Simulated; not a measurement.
# P5HTa2, a composed functional: a self-consistent calculation at fixed positions

Program: an electronic-structure code (development build), plane waves with its own PAW datasets. The cell is a crystal's, with a point defect. It was generated, and needn't be a real material.

## Input

Lengths are in Å, energies in eV and positions fractional. Keys for the starting density, mixing and convergence are left out.

```yaml
crystal:
  lattice:
    - [4.169339, 3.286509, 0.01283]
    - [4.147961, -3.259525, 0.00769]
    - [2.035655, 0.002961, -4.716461]
  atoms:
    - { symbol: P, position: [0.988999, 0.028375, 0.664] }
    - { symbol: H, position: [0.028991, 0.949514, 0.286084] }
    - { symbol: Ta, position: [0.333594, 0.350982, 0.827239] }
    - { symbol: Ta, position: [0.64732, 0.729734, 0.140389] }
    - { symbol: P, position: [0.370079, 0.894938, 0.678897] }
    - { symbol: P, position: [0.180679, 0.583722, 0.322159] }
    - { symbol: P, position: [0.603304, 0.098716, 0.329591] }
    - { symbol: P, position: [0.891772, 0.399635, 0.660388] }
kpoints:
  mp_grid: { grid: [2, 2, 2], shift: [0, 0, 0] }
magnetization:
  spin_polarized: false
scf:
  occupations: { method: gaussian, width: 0.0392 }
hamiltonian:
  pseudopotentials: { kind: paw }
  xc: { exchange: pbe, correlation: pbe, exx: { coeff: 0.379 } }
basis:
  ecutwfc: 420
```

## Result

The hybrid ran on the mesh above. Its free energy and density were then corrected to a 4×4×4 mesh, by adding the change that a PBE run showed between the two meshes.

- Free energy: -23652.8771 eV per cell, -2956.6096 eV per atom (its zero depends on the PAW datasets)
- Valence electrons: 52
- k-points at the start of the run: 8
- Spin: not polarised

Electrons near each atom are the smooth valence density's integral over a sphere (radii in Å: P 1.39, H 0.66, Ta 1.40). The spheres may overlap, only waves up to 11 Å⁻¹ are summed, and the values aren't ionic charges.

| Atom | Electrons |
|---|---|
| P 1 | 5.33 |
| H 2 | 0.53 |
| Ta 3 | 10.82 |
| Ta 4 | 10.89 |
| P 5 | 5.33 |
| P 6 | 4.82 |
| P 7 | 4.97 |
| P 8 | 5.29 |

Long-wave Fourier components of the smooth valence density, as its integral over the cell times exp(-iG·r), in electrons:

| h k l | d, Å | Re | Im |
|---|---|---|---|
| 1 0 0 | 4.988 | -7.54 | -1.95 |
| 0 1 0 | 4.956 | -2.98 | 1.26 |
| 0 0 1 | 4.721 | 2.42 | 2.98 |
| 1 0 1 | 3.974 | 4.37 | 3.94 |
| 0 1 1 | 3.964 | 8.49 | 0.84 |
| 1 1 0 | 3.822 | -7.23 | 1.61 |
| 1 1 1 | 3.789 | -7.62 | 3.02 |
| 1 -1 0 | 3.273 | 7.82 | 5.49 |
| 1 0 -1 | 3.060 | -13.5 | -1.03 |
| 0 1 -1 | 3.050 | -13.2 | 3.82 |
| 1 -1 -1 | 2.692 | 5.09 | 0.00 |
| 1 -1 1 | 2.688 | 9.29 | 3.39 |
| 2 1 1 | 2.532 | 4.08 | -0.05 |
| 1 1 -1 | 2.524 | -0.83 | -1.18 |

This state isn't known to be the ground state.
